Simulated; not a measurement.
# BaCaAu4Al8, RPBE: a self-consistent calculation at fixed positions

Program: an electronic-structure code (development build), plane waves with its own PAW datasets. The cell is a known structure type with other elements put in, at an estimated volume. It was generated, and needn't be a real material.

## Input

Lengths are in Å, energies in eV and positions fractional. Keys for the starting density, mixing and convergence are left out.

```yaml
crystal:
  lattice:
    - [6.100014, 0.0, 0.0]
    - [-3.050007, 5.282768, 0.0]
    - [0.0, 0.0, 8.690291]
  atoms:
    - { symbol: Ba, position: [0.0, 0.0, 0.0] }
    - { symbol: Ca, position: [0.0, 0.0, 0.5] }
    - { symbol: Au, position: [0.3333, 0.6667, 0.2364] }
    - { symbol: Au, position: [0.3333, 0.6667, 0.7636] }
    - { symbol: Au, position: [0.6667, 0.3333, 0.7636] }
    - { symbol: Au, position: [0.6667, 0.3333, 0.2364] }
    - { symbol: Al, position: [0.3333, 0.6667, 0.0] }
    - { symbol: Al, position: [0.6667, 0.3333, 0.0] }
    - { symbol: Al, position: [0.3297, 0.0, 0.3092] }
    - { symbol: Al, position: [0.0, 0.3297, 0.3092] }
    - { symbol: Al, position: [0.6703, 0.6703, 0.3092] }
    - { symbol: Al, position: [0.0, 0.6703, 0.6908] }
    - { symbol: Al, position: [0.6703, 0.0, 0.6908] }
    - { symbol: Al, position: [0.3297, 0.3297, 0.6908] }
kpoints:
  mp_grid: { grid: [4, 4, 2], shift: [0.0, 0.0, 0.5] }
magnetization:
  spin_polarized: false
scf:
  occupations: { method: fermi_dirac }
  lower_state_search: "off"
hamiltonian:
  pseudopotentials: { kind: paw }
  xc: rpbe
basis:
  ecutwfc: 420
```

## Result

- Free energy: -64738.5506 eV per cell, -4624.1822 eV per atom (its zero depends on the PAW datasets)
- Energy extrapolated to zero smearing: -64738.4560 eV per cell
- Valence electrons: 120
- k-points at the start of the run: 10
- Spin: not polarised

Electrons near each atom are the smooth valence density's integral over a sphere (radii in Å: Ba 1.40, Ca 1.40, Au 1.40, Al 1.40). The spheres may overlap, only waves up to 11 Å⁻¹ are summed, and the values aren't ionic charges.

| Atom | Electrons |
|---|---|
| Ba 1 | 7.46 |
| Ca 2 | 9.01 |
| Au 3 | 18.69 |
| Au 4 | 18.69 |
| Au 5 | 18.69 |
| Au 6 | 18.69 |
| Al 7 | 3.45 |
| Al 8 | 3.45 |
| Al 9 | 3.02 |
| Al 10 | 3.02 |
| Al 11 | 3.02 |
| Al 12 | 3.02 |
| Al 13 | 3.02 |
| Al 14 | 3.02 |

Long-wave Fourier components of the smooth valence density, as its integral over the cell times exp(-iG·r), in electrons:

| h k l | d, Å | Re | Im |
|---|---|---|---|
| 0 0 1 | 8.690 | 5.00 | 0.00 |
| 1 0 0 | 5.283 | -19.0 | 0.00 |
| 0 1 0 | 5.283 | -19.0 | 0.00 |
| 1 -1 0 | 5.283 | -19.0 | 0.00 |
| 0 1 1 | 4.514 | -5.59 | 0.00 |
| 0 1 -1 | 4.514 | -5.59 | 0.00 |
| 1 0 1 | 4.514 | -5.59 | 0.00 |
| 1 0 -1 | 4.514 | -5.59 | 0.00 |
| 1 -1 1 | 4.514 | -5.60 | 0.00 |
| 1 -1 -1 | 4.514 | -5.60 | 0.00 |
| 0 0 2 | 4.345 | -49.2 | 0.00 |
| 0 1 2 | 3.356 | 34.5 | 0.00 |
| 0 1 -2 | 3.356 | 34.5 | 0.00 |
| 1 0 2 | 3.356 | 34.5 | 0.00 |

This state isn't known to be the ground state.
